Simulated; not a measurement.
# C6Sc2P6, r2SCAN: a self-consistent calculation at fixed positions

Program: an electronic-structure code (development build), plane waves with its own PAW datasets. The cell is a known structure type with other elements put in, then strained and with its atoms displaced. It was generated, and needn't be a real material.

## Input

Lengths are in Å, energies in eV and positions fractional. Keys for the starting density, mixing and convergence are left out.

```yaml
crystal:
  lattice:
    - [3.488497, 0.022795, -0.000912]
    - [-1.724507, 3.038432, 0.023818]
    - [-0.00456, 0.134889, 17.486936]
  atoms:
    - { symbol: C, position: [0.32333, 0.66951, 0.254058] }
    - { symbol: C, position: [0.66354, 0.368329, 0.751556] }
    - { symbol: C, position: [0.258806, 0.586557, 0.589865] }
    - { symbol: C, position: [0.671282, 0.277571, 0.083068] }
    - { symbol: C, position: [0.344292, 0.6345, 0.907372] }
    - { symbol: C, position: [0.634789, 0.368009, 0.408319] }
    - { symbol: Sc, position: [0.976426, 0.976165, 0.999223] }
    - { symbol: Sc, position: [0.00759, 0.94671, 0.492157] }
    - { symbol: P, position: [0.375853, 0.681186, 0.125013] }
    - { symbol: P, position: [0.741998, 0.413783, 0.633249] }
    - { symbol: P, position: [0.366168, 0.723661, 0.37512] }
    - { symbol: P, position: [0.59752, 0.312622, 0.877495] }
    - { symbol: P, position: [0.353047, 0.644648, 0.742847] }
    - { symbol: P, position: [0.62359, 0.375532, 0.244895] }
kpoints:
  mp_grid: { grid: [6, 6, 1], shift: [0.5, 0.0, 0.0] }
magnetization:
  spin_polarized: false
scf:
  occupations: { method: gaussian, width: 0.0202 }
  lower_state_search: "off"
hamiltonian:
  pseudopotentials: { kind: paw }
  xc: r2scan
basis:
  ecutwfc: 500
```

## Result

- Free energy: -10331.0861 eV per cell, -737.9347 eV per atom (its zero depends on the PAW datasets)
- Energy extrapolated to zero smearing: -10331.0854 eV per cell
- Valence electrons: 76
- k-points at the start of the run: 18
- Spin: not polarised

Electrons near each atom are the smooth valence density's integral over a sphere (radii in Å: C 1.06, Sc 1.40, P 1.39). The spheres may overlap, only waves up to 11 Å⁻¹ are summed, and the values aren't ionic charges.

| Atom | Electrons |
|---|---|
| C 1 | 3.78 |
| C 2 | 3.84 |
| C 3 | 3.72 |
| C 4 | 3.64 |
| C 5 | 3.73 |
| C 6 | 3.69 |
| Sc 7 | 9.56 |
| Sc 8 | 9.55 |
| P 9 | 4.62 |
| P 10 | 4.96 |
| P 11 | 4.79 |
| P 12 | 4.84 |
| P 13 | 4.88 |
| P 14 | 4.82 |

Long-wave Fourier components of the smooth valence density, as its integral over the cell times exp(-iG·r), in electrons:

| h k l | d, Å | Re | Im |
|---|---|---|---|
| 0 0 1 | 17.485 | 0.20 | -0.19 |
| 0 0 2 | 8.743 | 10.1 | 0.94 |
| 0 0 3 | 5.829 | 1.29 | -1.55 |
| 0 0 4 | 4.371 | 8.49 | 2.55 |
| 0 0 5 | 3.497 | -0.36 | -2.44 |
| 0 1 0 | 3.049 | -1.75 | 3.23 |
| 1 0 0 | 3.045 | -0.14 | 0.12 |
| 0 1 1 | 3.012 | 3.44 | -4.35 |
| 1 -1 0 | 3.011 | 3.04 | -2.46 |
| 1 0 1 | 3.003 | -2.55 | 2.76 |
| 1 0 -1 | 2.996 | -0.89 | 0.79 |
| 0 1 -1 | 2.996 | 0.37 | 0.12 |
| 1 -1 -1 | 2.971 | -0.36 | 2.63 |
| 1 -1 1 | 2.963 | 0.75 | 3.38 |

This state isn't known to be the ground state.
